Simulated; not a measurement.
# H8Li2B2, PBE: a self-consistent calculation at fixed positions

Program: an electronic-structure code (development build), plane waves with its own PAW datasets. The cell is disordered. It was generated, and needn't be a real material.

## Input

Lengths are in Å, energies in eV and positions fractional. Keys for the starting density, mixing and convergence are left out.

```yaml
crystal:
  lattice:
    - [4.33284, -0.035004, 0.266597]
    - [0.27456, 4.676766, 0.331845]
    - [-0.270576, 0.560226, 4.892308]
  atoms:
    - { symbol: H, position: [0.311201, 0.219363, 0.004039] }
    - { symbol: H, position: [0.696531, 0.323529, 0.967738] }
    - { symbol: Li, position: [0.349927, 0.688559, 0.828664] }
    - { symbol: Li, position: [0.087169, 0.194338, 0.415543] }
    - { symbol: B, position: [0.540539, 0.55851, 0.350022] }
    - { symbol: B, position: [0.789206, 0.924337, 0.074934] }
    - { symbol: H, position: [0.144127, 0.71932, 0.238898] }
    - { symbol: H, position: [0.64355, 0.892613, 0.481091] }
    - { symbol: H, position: [0.839246, 0.639002, 0.595392] }
    - { symbol: H, position: [0.593498, 0.17152, 0.301241] }
    - { symbol: H, position: [0.90984, 0.545272, 0.031652] }
    - { symbol: H, position: [0.699065, 0.325042, 0.673615] }
kpoints:
  mp_grid: { grid: [4, 4, 4], shift: [0.5, 0.0, 0.5] }
magnetization:
  spin_polarized: false
scf:
  occupations: { method: fermi_dirac, width: 0.0242 }
  lower_state_search: "off"
hamiltonian:
  pseudopotentials: { kind: paw }
  xc: pbe
basis:
  ecutwfc: 420
```

## Result

- Free energy: -836.1371 eV per cell, -69.6781 eV per atom (its zero depends on the PAW datasets)
- Energy extrapolated to zero smearing: -836.1333 eV per cell
- Valence electrons: 20
- k-points at the start of the run: 32
- Spin: not polarised

Electrons near each atom are the smooth valence density's integral over a sphere (radii in Å: H 0.66, Li 1.40, B 1.15). The spheres may overlap, only waves up to 11 Å⁻¹ are summed, and the values aren't ionic charges.

| Atom | Electrons |
|---|---|
| H 1 | 0.52 |
| H 2 | 0.51 |
| Li 3 | 2.54 |
| Li 4 | 2.48 |
| B 5 | 2.24 |
| B 6 | 2.17 |
| H 7 | 0.53 |
| H 8 | 0.54 |
| H 9 | 0.51 |
| H 10 | 0.55 |
| H 11 | 0.52 |
| H 12 | 0.52 |

Long-wave Fourier components of the smooth valence density, as its integral over the cell times exp(-iG·r), in electrons:

| h k l | d, Å | Re | Im |
|---|---|---|---|
| 0 0 1 | 4.851 | 0.28 | -2.44 |
| 0 1 0 | 4.613 | -1.22 | 0.79 |
| 1 0 0 | 4.335 | -1.26 | 1.74 |
| 0 1 1 | 3.691 | -0.84 | 0.10 |
| 1 1 0 | 3.249 | 1.45 | -0.70 |
| 1 0 -1 | 3.240 | -0.85 | 0.73 |
| 1 0 1 | 3.225 | 0.36 | -0.87 |
| 0 1 -1 | 3.078 | 1.22 | 2.33 |
| 1 -1 0 | 3.076 | 0.95 | 1.59 |
| 1 1 1 | 2.868 | 1.04 | 3.32 |
| 1 -1 -1 | 2.756 | -1.57 | 1.32 |
| 1 1 -1 | 2.558 | 0.12 | 0.79 |
| 1 -1 1 | 2.464 | -1.71 | -2.26 |
| 0 0 2 | 2.426 | 0.99 | 2.42 |

This state isn't known to be the ground state.
